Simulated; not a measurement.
# Se6Al4, PBE: a self-consistent calculation at fixed positions

Program: an electronic-structure code (development build), plane waves with its own PAW datasets. The cell is a crystal's, with a point defect. It was generated, and needn't be a real material.

## Input

Lengths are in Å, energies in eV and positions fractional. Keys for the starting density, mixing and convergence are left out.

```yaml
crystal:
  lattice:
    - [0.017631, 6.539173, -0.049338]
    - [5.903751, -3.254287, -0.081695]
    - [3.942159, 0.055856, -6.336408]
  atoms:
    - { symbol: Se, position: [0.760498, 0.35434, 0.991948] }
    - { symbol: Al, position: [0.589787, 0.332634, 0.504014] }
    - { symbol: Se, position: [0.062045, 0.012763, 0.979415] }
    - { symbol: Se, position: [0.921125, 0.982444, 0.528475] }
    - { symbol: Se, position: [0.414393, 0.684688, 0.967725] }
    - { symbol: Se, position: [0.2514, 0.68474, 0.486418] }
    - { symbol: Al, position: [0.47765, 0.088496, 0.871786] }
    - { symbol: Al, position: [0.593797, 0.075871, 0.364337] }
    - { symbol: Se, position: [0.13451, 0.413769, 0.861617] }
    - { symbol: Al, position: [0.336186, 0.421758, 0.381159] }
kpoints:
  mp_grid: { grid: [4, 4, 3], shift: [0.0, 0.0, 0.5] }
magnetization:
  spin_polarized: false
scf:
  occupations: { method: fermi_dirac }
  lower_state_search: "off"
hamiltonian:
  pseudopotentials: { kind: paw }
  xc: pbe
basis:
  ecutwfc: 420
```

## Result

- Free energy: -34961.3592 eV per cell, -3496.1359 eV per atom (its zero depends on the PAW datasets)
- Energy extrapolated to zero smearing: -34961.3175 eV per cell
- Valence electrons: 108
- k-points at the start of the run: 26
- Spin: not polarised

Electrons near each atom are the smooth valence density's integral over a sphere (radii in Å: Se 1.40, Al 1.40). The spheres may overlap, only waves up to 11 Å⁻¹ are summed, and the values aren't ionic charges.

| Atom | Electrons |
|---|---|
| Se 1 | 15.19 |
| Al 2 | 2.40 |
| Se 3 | 15.10 |
| Se 4 | 14.92 |
| Se 5 | 15.21 |
| Se 6 | 15.28 |
| Al 7 | 2.39 |
| Al 8 | 2.44 |
| Se 9 | 15.34 |
| Al 10 | 2.27 |

Long-wave Fourier components of the smooth valence density, as its integral over the cell times exp(-iG·r), in electrons:

| h k l | d, Å | Re | Im |
|---|---|---|---|
| 0 0 1 | 6.264 | 19.8 | 16.4 |
| 0 1 1 | 5.669 | -10.2 | -21.4 |
| 1 -1 0 | 5.469 | -3.89 | 24.6 |
| 1 0 0 | 5.452 | 17.5 | -15.9 |
| 0 1 0 | 4.964 | -2.80 | 3.81 |
| 1 0 1 | 4.943 | 4.33 | 10.3 |
| 1 -1 -1 | 4.870 | 8.29 | -1.80 |
| 0 1 2 | 3.711 | 10.2 | -1.65 |
| 1 -1 1 | 3.635 | -12.1 | 1.30 |
| 1 0 -1 | 3.596 | -8.23 | -5.72 |
| 1 1 1 | 3.383 | -0.31 | -34.2 |
| 1 -2 -1 | 3.368 | 1.48 | -31.4 |
| 2 -1 0 | 3.269 | 41.9 | 2.06 |
| 1 0 2 | 3.175 | 23.9 | -1.54 |

This state isn't known to be the ground state.
